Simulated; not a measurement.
# CoSb, PBEsol +U: a self-consistent calculation at fixed positions

Program: an electronic-structure code (development build), plane waves with its own PAW datasets. The cell is a known structure type with other elements put in, at an estimated volume. It was generated, and needn't be a real material.

## Input

Lengths are in Å, energies in eV and positions fractional. Keys for the starting density, mixing and convergence are left out.

```yaml
crystal:
  lattice:
    - [0.0, 2.79345627, 2.79345627]
    - [2.79345627, 0.0, 2.79345627]
    - [2.79345627, 2.79345627, 0.0]
  atoms:
    - { symbol: Co, position: [0.0, 0.0, 0.0], spin: 4.0 }
    - { symbol: Sb, position: [0.5, 0.5, 0.5] }
kpoints:
  mp_grid: { grid: [6, 6, 6], shift: [0.0, 0.0, 0.0] }
magnetization:
  spin_polarized: true
scf:
  occupations: { method: fermi_dirac }
hamiltonian:
  pseudopotentials: { kind: paw }
  xc: pbesol
  hubbard:
    projectors: all-electron-ortho-atomic
    sites: [{ species: Co, l: d, u_eff: 4.55 }]
basis:
  ecutwfc: 420
```

## Result

- Free energy: -11498.0645 eV per cell, -5749.0322 eV per atom (its zero depends on the PAW datasets)
- Energy extrapolated to zero smearing: -11498.0504 eV per cell
- Valence electrons: 32
- k-points at the start of the run: 112 (the crystal's symmetry wasn't imposed)
- Spin: collinear
- Total spin moment of the cell: about 1.9 μB

Electrons near each atom are the smooth valence density's integral over a sphere (radii in Å: Co 1.39, Sb 1.40). The spheres may overlap, only waves up to 11 Å⁻¹ are summed, and the values aren't ionic charges. The spin moments are the program's own, from other spheres that don't overlap.

| Atom | Electrons | Spin moment, μB |
|---|---|---|
| Co 1 | 16.19 | 1.97 |
| Sb 2 | 13.02 | -0.06 |

Eigenvalues of the Hubbard occupation matrices (spin up; spin down):

- Co 1 3d: 0.94 0.94 0.99 0.99 0.99; 0.03 0.06 0.88 0.91 0.97

Long-wave Fourier components of the smooth valence density, as the integral over the cell of the density times exp(-iG·r), in electrons:

| h k l | d, Å | Re | Im |
|---|---|---|---|
| 0 0 1 | 3.226 | 3.63 | 0.00 |
| 0 1 0 | 3.226 | 3.62 | 0.00 |
| 1 0 0 | 3.226 | 3.63 | 0.00 |
| 1 1 1 | 3.226 | 3.62 | 0.00 |
| 0 1 1 | 2.793 | 20.4 | 0.00 |
| 1 0 1 | 2.793 | 20.4 | 0.00 |
| 1 1 0 | 2.793 | 20.4 | 0.00 |
| 0 1 -1 | 1.975 | 15.3 | 0.00 |
| 1 0 -1 | 1.975 | 15.3 | 0.00 |
| 1 1 2 | 1.975 | 15.3 | 0.00 |
| 1 2 1 | 1.975 | 15.2 | 0.00 |
| 1 -1 0 | 1.975 | 15.3 | 0.00 |
| 2 1 1 | 1.975 | 15.3 | 0.00 |
| 1 2 2 | 1.685 | 3.48 | 0.00 |

This state isn't known to be the ground state.
